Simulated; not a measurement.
# Cu2Si2Nd2, PBE: a self-consistent calculation at fixed positions

Program: an electronic-structure code (development build), plane waves with its own PAW datasets. The cell is a known structure type with other elements put in, then strained and with its atoms displaced. It was generated, and needn't be a real material.

## Input

Lengths are in Å, energies in eV and positions fractional. Keys for the starting density, mixing and convergence are left out.

```yaml
crystal:
  lattice:
    - [2.105117, 3.611383, -0.09236]
    - [-2.063003, 3.587069, -0.118585]
    - [0.046909, -0.217846, 7.082446]
  atoms:
    - { symbol: Cu, position: [0.301693, 0.361248, 0.273385] }
    - { symbol: Cu, position: [0.676043, 0.678234, 0.746654] }
    - { symbol: Si, position: [0.359614, 0.303967, 0.742594] }
    - { symbol: Si, position: [0.655852, 0.706196, 0.274827] }
    - { symbol: Nd, position: [0.952288, 0.048388, 0.993519] }
    - { symbol: Nd, position: [0.012286, 0.996762, 0.501182] }
kpoints:
  mp_grid: { grid: [5, 5, 3], shift: [0.0, 0.0, 0.0] }
magnetization:
  spin_polarized: false
scf:
  occupations: { method: cold, width: 0.0123 }
  lower_state_search: "off"
hamiltonian:
  pseudopotentials: { kind: paw }
  xc: pbe
basis:
  ecutwfc: 420
```

## Result

- Free energy: -29182.8808 eV per cell, -4863.8135 eV per atom (its zero depends on the PAW datasets)
- Energy extrapolated to zero smearing: -29182.8807 eV per cell
- Valence electrons: 74
- k-points at the start of the run: 38
- Spin: not polarised

Electrons near each atom are the smooth valence density's integral over a sphere (radii in Å: Cu 1.40, Si 1.40, Nd 1.40). The spheres may overlap, only waves up to 11 Å⁻¹ are summed, and the values aren't ionic charges.

| Atom | Electrons |
|---|---|
| Cu 1 | 18.88 |
| Cu 2 | 18.90 |
| Si 3 | 3.64 |
| Si 4 | 3.57 |
| Nd 5 | 11.63 |
| Nd 6 | 11.75 |

Long-wave Fourier components of the smooth valence density, as its integral over the cell times exp(-iG·r), in electrons:

| h k l | d, Å | Re | Im |
|---|---|---|---|
| 0 0 1 | 7.073 | -3.71 | 0.80 |
| 1 0 0 | 3.625 | 1.61 | 1.05 |
| 1 1 0 | 3.594 | -3.70 | 0.65 |
| 0 1 0 | 3.586 | -2.28 | -0.11 |
| 0 0 2 | 3.536 | -17.8 | 4.78 |
| 1 1 -1 | 3.285 | -21.0 | -0.24 |
| 0 1 -1 | 3.254 | 23.5 | -4.34 |
| 1 0 -1 | 3.251 | 26.2 | 6.16 |
| 1 0 1 | 3.202 | -24.8 | 2.52 |
| 0 1 1 | 3.146 | -20.8 | 2.28 |
| 1 1 1 | 3.129 | 23.8 | -2.06 |
| 1 1 -2 | 2.600 | 29.9 | 0.67 |
| 0 1 -2 | 2.572 | 21.2 | -1.72 |
| 1 0 -2 | 2.555 | 16.9 | 2.04 |

This state isn't known to be the ground state.
